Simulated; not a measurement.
# Cl6HfTe4, a composed functional: a self-consistent calculation at fixed positions

Program: an electronic-structure code (development build), plane waves with its own PAW datasets. The cell is strained, with displaced atoms. It was generated, and needn't be a real material.

## Input

Lengths are in Å, energies in eV and positions fractional. Keys for the starting density, mixing and convergence are left out.

```yaml
crystal:
  lattice:
    - [6.750447, -0.026684, 0.022304]
    - [0.597263, 6.917667, -0.035688]
    - [1.954012, 1.997164, 7.294588]
  atoms:
    - { symbol: Cl, position: [0.121022, 0.64836, 0.103458] }
    - { symbol: Cl, position: [0.876636, 0.341388, 0.90978] }
    - { symbol: Hf, position: [0.998206, 0.995256, 0.007614] }
    - { symbol: Cl, position: [0.219372, 0.018512, 0.699208] }
    - { symbol: Cl, position: [0.792983, 0.977895, 0.292351] }
    - { symbol: Cl, position: [0.272356, 0.13017, 0.08717] }
    - { symbol: Cl, position: [0.717189, 0.869272, 0.930653] }
    - { symbol: Te, position: [0.504625, 0.428713, 0.288821] }
    - { symbol: Te, position: [0.485956, 0.577089, 0.722199] }
    - { symbol: Te, position: [0.275783, 0.675403, 0.453461] }
    - { symbol: Te, position: [0.726289, 0.322717, 0.53035] }
kpoints:
  mp_grid: { grid: [3, 3, 3], shift: [0.0, 0.0, 0.0] }
magnetization:
  spin_polarized: false
scf:
  occupations: { method: fermi_dirac, width: 0.0108 }
  lower_state_search: "off"
hamiltonian:
  pseudopotentials: { kind: paw }
  xc: { exchange: { b88: 0.32, rpbe: 0.68 }, correlation: pbe }
basis:
  ecutwfc: 420
```

## Result

- Free energy: -50221.9360 eV per cell, -4565.6305 eV per atom (its zero depends on the PAW datasets)
- Energy extrapolated to zero smearing: -50221.9360 eV per cell
- Valence electrons: 132
- k-points at the start of the run: 14
- Spin: not polarised

Electrons near each atom are the smooth valence density's integral over a sphere (radii in Å: Cl 1.28, Hf 1.40, Te 1.40). The spheres may overlap, only waves up to 11 Å⁻¹ are summed, and the values aren't ionic charges.

| Atom | Electrons |
|---|---|
| Cl 1 | 6.25 |
| Cl 2 | 6.25 |
| Hf 3 | 24.10 |
| Cl 4 | 6.25 |
| Cl 5 | 6.33 |
| Cl 6 | 6.26 |
| Cl 7 | 6.26 |
| Te 8 | 14.07 |
| Te 9 | 13.94 |
| Te 10 | 14.02 |
| Te 11 | 14.00 |

Long-wave Fourier components of the smooth valence density, as its integral over the cell times exp(-iG·r), in electrons:

| h k l | d, Å | Re | Im |
|---|---|---|---|
| 0 0 1 | 7.299 | 7.96 | -3.43 |
| 0 1 0 | 6.682 | -0.40 | 0.99 |
| 1 0 0 | 6.532 | 0.72 | -0.65 |
| 0 1 1 | 5.726 | 34.4 | 0.68 |
| 1 0 1 | 5.577 | 32.4 | -0.97 |
| 1 1 1 | 4.810 | 11.6 | -1.13 |
| 1 1 0 | 4.705 | 61.4 | 0.82 |
| 1 -1 0 | 4.637 | 22.3 | 1.12 |
| 0 1 -1 | 4.393 | 37.1 | 1.51 |
| 1 0 -1 | 4.374 | 36.8 | 2.41 |
| 1 -1 -1 | 3.932 | 34.1 | 1.62 |
| 1 -1 1 | 3.896 | 25.8 | -0.35 |
| 0 0 2 | 3.649 | 19.2 | 0.21 |
| 0 1 2 | 3.624 | 18.3 | -5.62 |

This state isn't known to be the ground state.
